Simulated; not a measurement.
# Rh5B4La2, a composed functional: a self-consistent calculation at fixed positions

Program: an electronic-structure code (development build), plane waves with its own PAW datasets. The cell is strained, with displaced atoms. It was generated, and needn't be a real material.

## Input

Lengths are in Å, energies in eV and positions fractional. Keys for the starting density, mixing and convergence are left out.

```yaml
crystal:
  lattice:
    - [-5.531701, -0.047476, 0.03337]
    - [2.731534, 0.006952, 5.897841]
    - [2.808738, 4.92129, -0.03143]
  atoms:
    - { symbol: Rh, position: [0.305859, 0.467241, 0.50766] }
    - { symbol: Rh, position: [0.730619, 0.479649, 0.49521] }
    - { symbol: B, position: [0.443821, 0.224406, 0.644747] }
    - { symbol: B, position: [0.772139, 0.265359, 0.303582] }
    - { symbol: B, position: [0.496938, 0.732799, 0.322558] }
    - { symbol: B, position: [0.196478, 0.724782, 0.646225] }
    - { symbol: La, position: [0.189036, 0.290727, 0.994846] }
    - { symbol: La, position: [0.811855, 0.693658, 0.961742] }
    - { symbol: Rh, position: [0.021554, 0.030229, 0.513588] }
    - { symbol: Rh, position: [0.523041, 0.985728, 0.518352] }
    - { symbol: Rh, position: [0.497149, 0.98301, 0.011196] }
kpoints:
  mp_grid: { grid: [4, 3, 4], shift: [0.0, 0.0, 0.5] }
magnetization:
  spin_polarized: false
scf:
  occupations: { method: fermi_dirac, width: 0.0234 }
  lower_state_search: "off"
hamiltonian:
  pseudopotentials: { kind: paw }
  xc: { exchange: rpbe, correlation: pbe }
basis:
  ecutwfc: 420
```

## Result

- Free energy: -45203.7241 eV per cell, -4109.4295 eV per atom (its zero depends on the PAW datasets)
- Energy extrapolated to zero smearing: -45203.7179 eV per cell
- Valence electrons: 119
- k-points at the start of the run: 24
- Spin: not polarised

Electrons near each atom are the smooth valence density's integral over a sphere (radii in Å: Rh 1.40, B 1.15, La 1.40). The spheres may overlap, only waves up to 11 Å⁻¹ are summed, and the values aren't ionic charges.

| Atom | Electrons |
|---|---|
| Rh 1 | 17.06 |
| Rh 2 | 16.83 |
| B 3 | 3.52 |
| B 4 | 2.88 |
| B 5 | 3.04 |
| B 6 | 2.68 |
| La 7 | 8.32 |
| La 8 | 8.32 |
| Rh 9 | 16.62 |
| Rh 10 | 16.63 |
| Rh 11 | 16.47 |

Long-wave Fourier components of the smooth valence density, as its integral over the cell times exp(-iG·r), in electrons:

| h k l | d, Å | Re | Im |
|---|---|---|---|
| 0 1 0 | 5.914 | 9.63 | -5.11 |
| 0 0 1 | 4.897 | -32.5 | 3.50 |
| 1 0 -1 | 4.510 | -4.53 | -2.02 |
| 1 -1 -1 | 4.468 | -12.9 | -3.27 |
| 1 0 0 | 4.444 | -18.1 | -0.09 |
| 1 -1 0 | 4.421 | 0.60 | 2.26 |
| 0 1 -1 | 3.782 | 10.3 | 5.04 |
| 0 1 1 | 3.761 | 8.45 | 7.52 |
| 1 1 -1 | 3.080 | -19.8 | 2.32 |
| 1 1 0 | 3.053 | -13.1 | -4.27 |
| 1 -2 -1 | 3.040 | -10.9 | -5.33 |
| 1 -2 0 | 3.031 | -20.3 | 11.6 |
| 0 2 0 | 2.957 | 38.8 | 5.59 |
| 2 -1 -1 | 2.765 | -15.2 | 8.49 |

This state isn't known to be the ground state.
